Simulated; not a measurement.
# In2ZnTe4, RPBE with spin-orbit coupling: a self-consistent calculation at fixed positions

Program: an electronic-structure code (development build), plane waves with its own PAW datasets. The cell is strained, with displaced atoms. It was generated, and needn't be a real material.

## Input

Lengths are in Å, energies in eV and positions fractional. Keys for the starting density, mixing and convergence are left out.

```yaml
crystal:
  lattice:
    - [-0.063768, 5.942015, -0.033596]
    - [5.857332, -0.063768, -0.040618]
    - [2.937386, 2.972709, -6.317351]
  atoms:
    - { symbol: In, position: [0.502757, 0.498565, 0.996514] }
    - { symbol: In, position: [0.750222, 0.246241, 0.495602] }
    - { symbol: Zn, position: [0.005108, 0.993529, 0.996899] }
    - { symbol: Te, position: [0.368509, 0.372629, 0.757759] }
    - { symbol: Te, position: [0.623436, 0.122648, 0.245024] }
    - { symbol: Te, position: [0.870534, 0.873587, 0.747922] }
    - { symbol: Te, position: [0.129287, 0.626386, 0.246724] }
kpoints:
  mp_grid: { grid: [4, 4, 3], shift: [0.0, 0.0, 0.0] }
magnetization:
  noncollinear: true
  spin_orbit: true
scf:
  occupations: { method: fermi_dirac, width: 0.1127 }
hamiltonian:
  pseudopotentials: { kind: paw_fr }
  xc: rpbe
basis:
  ecutwfc: 420
```

## Result

- Free energy: -42507.6225 eV per cell, -6072.5175 eV per atom (its zero depends on the PAW datasets)
- Energy extrapolated to zero smearing: -42507.6223 eV per cell
- Valence electrons: 102
- k-points at the start of the run: 26
- Spin: spinor wavefunctions, with every site's spin moment under 0.01 μB

Electrons near each atom are the smooth valence density's integral over a sphere (radii in Å: In 1.40, Zn 1.40, Te 1.40). The spheres may overlap, only waves up to 11 Å⁻¹ are summed, and the values aren't ionic charges.

| Atom | Electrons |
|---|---|
| In 1 | 11.80 |
| In 2 | 11.71 |
| Zn 3 | 11.33 |
| Te 4 | 14.32 |
| Te 5 | 14.30 |
| Te 6 | 14.34 |
| Te 7 | 14.32 |

Long-wave Fourier components of the smooth valence density, as its integral over the cell times exp(-iG·r), in electrons:

| h k l | d, Å | Re | Im |
|---|---|---|---|
| 0 0 1 | 6.279 | 12.0 | 0.14 |
| 1 0 1 | 5.394 | -0.74 | -10.7 |
| 1 0 0 | 5.347 | -0.31 | 9.89 |
| 0 1 1 | 5.335 | -0.85 | 9.95 |
| 0 1 0 | 5.280 | 0.43 | -9.96 |
| 1 -1 0 | 4.216 | 9.58 | 0.09 |
| 1 1 1 | 4.126 | 9.54 | -0.27 |
| 1 -1 -1 | 3.503 | 26.2 | -44.3 |
| 1 -1 1 | 3.498 | 25.7 | 42.1 |
| 1 1 2 | 3.476 | 27.2 | -41.0 |
| 1 0 2 | 3.440 | 1.43 | 7.70 |
| 0 1 2 | 3.428 | 1.82 | -9.18 |
| 1 1 0 | 3.421 | 24.9 | 42.1 |
| 1 0 -1 | 3.404 | 0.09 | -9.11 |

This state isn't known to be the ground state.
